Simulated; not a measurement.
# O6Ti2B2, r2SCAN +U: a self-consistent calculation at fixed positions

Program: an electronic-structure code (development build), plane waves with its own PAW datasets. The cell is a slab in vacuum. It was generated, and needn't be a real material.

## Input

Lengths are in Å, energies in eV and positions fractional. Keys for the starting density, mixing and convergence are left out.

```yaml
crystal:
  lattice:
    - [5.581593, 0.0, 0.0]
    - [-1.886157, 4.195885, 0.0]
    - [0.0, 0.0, 20.09505229]
  atoms:
    - { symbol: O, position: [0.673745, 0.119904, 0.47718494] }
    - { symbol: O, position: [0.724791, 0.60043, 0.42298969] }
    - { symbol: O, position: [0.634085, 0.519457, 0.53681303] }
    - { symbol: O, position: [0.071825, 0.417913, 0.57701031] }
    - { symbol: O, position: [0.215913, 0.556176, 0.44791958] }
    - { symbol: O, position: [0.11466, 0.990774, 0.51854855] }
    - { symbol: Ti, position: [0.958187, 0.097503, 0.4359381], spin: 1.0 }
    - { symbol: Ti, position: [0.391556, 0.75868, 0.53525952], spin: 1.0 }
    - { symbol: B, position: [0.715018, 0.462459, 0.48150813] }
    - { symbol: B, position: [0.0714, 0.140796, 0.57546295] }
kpoints:
  mp_grid: { grid: [4, 4, 1], shift: [0.0, 0.0, 0.0] }
magnetization:
  spin_polarized: true
scf:
  occupations: { method: fermi_dirac }
hamiltonian:
  pseudopotentials: { kind: paw }
  xc: r2scan
  hubbard:
    projectors: all-electron-ortho-atomic
    sites: [{ species: Ti, l: d, u_eff: 5.89 }]
efield:
  axis: 3
  dipole_correction: true
basis:
  ecutwfc: 500
```

## Result

- Free energy: -8730.9757 eV per cell, -873.0976 eV per atom (its zero depends on the PAW datasets)
- Energy extrapolated to zero smearing: -8730.9375 eV per cell
- Valence electrons: 66
- k-points at the start of the run: 10
- Spin: collinear
- Total spin moment of the cell: about 2.0 μB

Electrons near each atom are the smooth valence density's integral over a sphere (radii in Å: O 0.95, Ti 1.40, B 1.15). The spheres may overlap, only waves up to 11 Å⁻¹ are summed, and the values aren't ionic charges. The spin moments are the program's own, from other spheres that don't overlap.

| Atom | Electrons | Spin moment, μB |
|---|---|---|
| O 1 | 5.95 | -0.02 |
| O 2 | 5.90 | -0.06 |
| O 3 | 6.00 | -0.01 |
| O 4 | 5.94 | -0.01 |
| O 5 | 5.63 | -0.26 |
| O 6 | 5.87 | 0.00 |
| Ti 7 | 11.17 | 0.68 |
| Ti 8 | 10.85 | 0.74 |
| B 9 | 5.66 | 0.00 |
| B 10 | 4.51 | 0.04 |

Long-wave Fourier components of the smooth valence density, as its integral over the cell times exp(-iG·r), in electrons:

| h k l | d, Å | Re | Im |
|---|---|---|---|
| 0 0 1 | 20.095 | -61.8 | -1.79 |
| 0 0 2 | 10.047 | 50.3 | 3.08 |
| 0 0 3 | 6.698 | -34.2 | -3.46 |
| 1 0 0 | 5.091 | 6.27 | 0.75 |
| 0 0 4 | 5.024 | 17.3 | 2.74 |
| 1 0 1 | 4.935 | -0.13 | -2.33 |
| 1 0 -1 | 4.935 | -9.97 | 1.20 |
| 1 0 2 | 4.541 | -6.86 | 3.67 |
| 1 0 -2 | 4.541 | 10.4 | -3.51 |
| 0 1 0 | 4.196 | -3.46 | 1.76 |
| 1 -1 0 | 4.189 | 1.98 | 11.6 |
| 0 1 1 | 4.107 | 2.11 | -3.57 |
| 0 1 -1 | 4.107 | 3.26 | -0.26 |
| 1 -1 1 | 4.101 | -1.62 | -13.4 |

This state isn't known to be the ground state.
